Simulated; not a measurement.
# OH2, r2SCAN: a self-consistent calculation at fixed positions

Program: an electronic-structure code (development build), plane waves with its own PAW datasets. The system is an isolated atom, molecule or cluster in a periodic box.

## Input

Lengths are in Å, energies in eV and positions fractional. Keys for the starting density, mixing and convergence are left out.

```yaml
crystal:
  lattice:
    - [9.376568, 0.0, 0.0]
    - [0.0, 9.632974, 0.0]
    - [0.0, 0.0, 9.835032]
  atoms:
    - { symbol: O, position: [0.48648966, 0.450376292, 0.537217629] }
    - { symbol: H, position: [0.462692005, 0.549623708, 0.558876542] }
    - { symbol: H, position: [0.537307995, 0.452784085, 0.441123458] }
kpoints:
  mp_grid: { grid: [1, 1, 1], shift: [0.0, 0.0, 0.0] }
magnetization:
  spin_polarized: false
scf:
  occupations: { method: fixed }
  lower_state_search: "off"
hamiltonian:
  pseudopotentials: { kind: paw }
  xc: r2scan
basis:
  ecutwfc: 500
```

## Result

- Free energy: -600.1185 eV per cell, -200.0395 eV per atom (its zero depends on the PAW datasets)
- Valence electrons: 8
- k-points at the start of the run: 1
- Spin: not polarised

Electrons near each atom are the smooth valence density's integral over a sphere (radii in Å: O 0.95, H 0.66). The spheres may overlap, only waves up to 11 Å⁻¹ are summed, and the values aren't ionic charges.

| Atom | Electrons |
|---|---|
| O 1 | 5.86 |
| H 2 | 0.96 |
| H 3 | 0.84 |

Long-wave Fourier components of the smooth valence density, as its integral over the cell times exp(-iG·r), in electrons:

| h k l | d, Å | Re | Im |
|---|---|---|---|
| 0 0 1 | 9.835 | -7.46 | 1.47 |
| 0 1 0 | 9.633 | -7.34 | -1.95 |
| 1 0 0 | 9.377 | -7.60 | -0.54 |
| 0 1 1 | 6.882 | 7.17 | 0.47 |
| 0 1 -1 | 6.882 | 6.52 | 3.17 |
| 1 0 1 | 6.787 | 7.27 | -0.90 |
| 1 0 -1 | 6.787 | 6.91 | 1.92 |
| 1 1 0 | 6.719 | 6.89 | 2.34 |
| 1 -1 0 | 6.719 | 7.07 | -1.37 |
| 1 1 1 | 5.548 | -6.90 | -0.94 |
| 1 1 -1 | 5.548 | -5.94 | -3.46 |
| 1 -1 1 | 5.548 | -6.46 | 2.60 |
| 1 -1 -1 | 5.548 | -6.74 | -0.04 |
| 0 0 2 | 4.918 | 6.03 | -2.57 |

This state isn't known to be the ground state.
